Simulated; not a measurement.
# Ru4Ge4, PBE: a self-consistent calculation at fixed positions

Program: an electronic-structure code (development build), plane waves with its own PAW datasets. The cell is a known structure type with other elements put in, at an estimated volume. It was generated, and needn't be a real material.

## Input

Lengths are in Å, energies in eV and positions fractional. Keys for the starting density, mixing and convergence are left out.

```yaml
crystal:
  lattice:
    - [4.774466, 0.0, 0.0]
    - [0.0, 4.753653, 0.0]
    - [2.256695, 0.0, 5.180535]
  atoms:
    - { symbol: Ru, position: [0.2, 0.8501, 0.1006] }
    - { symbol: Ru, position: [0.3, 0.3501, 0.3994] }
    - { symbol: Ru, position: [0.8, 0.1499, 0.8994] }
    - { symbol: Ru, position: [0.7, 0.6499, 0.6006] }
    - { symbol: Ge, position: [0.197, 0.862, 0.606] }
    - { symbol: Ge, position: [0.303, 0.362, 0.894] }
    - { symbol: Ge, position: [0.803, 0.138, 0.394] }
    - { symbol: Ge, position: [0.697, 0.638, 0.106] }
kpoints:
  mp_grid: { grid: [4, 4, 4], shift: [0.5, 0.0, 0.0] }
magnetization:
  spin_polarized: false
scf:
  occupations: { method: fermi_dirac }
  lower_state_search: "off"
hamiltonian:
  pseudopotentials: { kind: paw }
  xc: pbe
basis:
  ecutwfc: 420
```

## Result

- Free energy: -40695.5974 eV per cell, -5086.9497 eV per atom (its zero depends on the PAW datasets)
- Energy extrapolated to zero smearing: -40695.4740 eV per cell
- Valence electrons: 120
- k-points at the start of the run: 24
- Spin: not polarised

Electrons near each atom are the smooth valence density's integral over a sphere (radii in Å: Ru 1.40, Ge 1.40). The spheres may overlap, only waves up to 11 Å⁻¹ are summed, and the values aren't ionic charges.

| Atom | Electrons |
|---|---|
| Ru 1 | 15.29 |
| Ru 2 | 15.29 |
| Ru 3 | 15.29 |
| Ru 4 | 15.29 |
| Ge 5 | 13.29 |
| Ge 6 | 13.29 |
| Ge 7 | 13.29 |
| Ge 8 | 13.29 |

Long-wave Fourier components of the smooth valence density, as the integral over the cell of the density times exp(-iG·r), in electrons:

| h k l | d, Å | Re | Im |
|---|---|---|---|
| 1 0 1 | 4.294 | -0.56 | 0.00 |
| 0 1 1 | 3.502 | -0.48 | 0.00 |
| 0 1 -1 | 3.502 | -0.48 | 0.00 |
| 1 1 0 | 3.220 | 16.0 | 0.00 |
| 1 -1 0 | 3.220 | 16.0 | 0.00 |
| 1 1 1 | 3.187 | 2.61 | 0.00 |
| 1 -1 1 | 3.187 | -2.61 | 0.00 |
| 1 0 -1 | 2.832 | -1.58 | 0.00 |
| 0 0 2 | 2.590 | 18.3 | 0.00 |
| 1 1 -1 | 2.433 | 0.59 | 0.00 |
| 1 -1 -1 | 2.433 | -0.59 | 0.00 |
| 1 1 2 | 2.390 | -32.5 | 0.00 |
| 1 -1 2 | 2.390 | -32.5 | 0.00 |
| 0 2 0 | 2.377 | -14.5 | 0.00 |

This state isn't known to be the ground state.
